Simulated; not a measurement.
# SnSe4Na2Hg, PBE: a self-consistent calculation at fixed positions

Program: an electronic-structure code (development build), plane waves with its own PAW datasets. The cell is a known structure type with other elements put in, then strained and with its atoms displaced. It was generated, and needn't be a real material.

## Input

Lengths are in Å, energies in eV and positions fractional. Keys for the starting density, mixing and convergence are left out.

```yaml
crystal:
  lattice:
    - [-0.005055, 6.323052, 0.068563]
    - [5.70664, -0.005055, -0.220411]
    - [3.066672, 3.091845, -6.081125]
  atoms:
    - { symbol: Sn, position: [0.544837, 0.557906, 0.946088] }
    - { symbol: Se, position: [0.434142, 0.453241, 0.674655] }
    - { symbol: Se, position: [0.672402, 0.050548, 0.259766] }
    - { symbol: Se, position: [0.864441, 0.835215, 0.713828] }
    - { symbol: Se, position: [0.145364, 0.644183, 0.22358] }
    - { symbol: Na, position: [0.71449, 0.292692, 0.51137] }
    - { symbol: Na, position: [0.301391, 0.769001, 0.483314] }
    - { symbol: Hg, position: [0.984368, 0.030505, 0.972894] }
kpoints:
  mp_grid: { grid: [3, 4, 3], shift: [0.5, 0.0, 0.0] }
magnetization:
  spin_polarized: false
scf:
  occupations: { method: fermi_dirac }
  lower_state_search: "off"
hamiltonian:
  pseudopotentials: { kind: paw }
  xc: pbe
basis:
  ecutwfc: 420
```

## Result

- Free energy: -44685.5099 eV per cell, -5585.6887 eV per atom (its zero depends on the PAW datasets)
- Energy extrapolated to zero smearing: -44685.5061 eV per cell
- Valence electrons: 116
- k-points at the start of the run: 19
- Spin: not polarised

Electrons near each atom are the smooth valence density's integral over a sphere (radii in Å: Sn 1.40, Se 1.40, Na 1.40, Hg 1.40). The spheres may overlap, only waves up to 11 Å⁻¹ are summed, and the values aren't ionic charges.

| Atom | Electrons |
|---|---|
| Sn 1 | 12.50 |
| Se 2 | 15.19 |
| Se 3 | 15.19 |
| Se 4 | 15.46 |
| Se 5 | 14.95 |
| Na 6 | 8.70 |
| Na 7 | 8.90 |
| Hg 8 | 18.64 |

Long-wave Fourier components of the smooth valence density, as its integral over the cell times exp(-iG·r), in electrons:

| h k l | d, Å | Re | Im |
|---|---|---|---|
| 0 0 1 | 5.991 | 4.00 | 4.82 |
| 1 0 0 | 5.643 | 0.08 | 11.4 |
| 1 0 1 | 5.542 | 9.78 | -3.07 |
| 0 1 1 | 5.299 | 8.80 | -9.12 |
| 0 1 0 | 5.001 | 3.18 | 15.3 |
| 1 -1 0 | 4.232 | 14.3 | 11.7 |
| 1 1 1 | 4.230 | 13.2 | 0.01 |
| 1 -1 -1 | 3.577 | 16.7 | -42.8 |
| 1 1 2 | 3.524 | 47.5 | -43.7 |
| 1 0 -1 | 3.411 | 19.4 | 5.44 |
| 1 1 0 | 3.391 | 40.1 | 31.9 |
| 0 1 2 | 3.391 | 3.74 | -2.03 |
| 1 -1 1 | 3.348 | 33.1 | 52.5 |
| 1 0 2 | 3.344 | -3.34 | -1.85 |

This state isn't known to be the ground state.
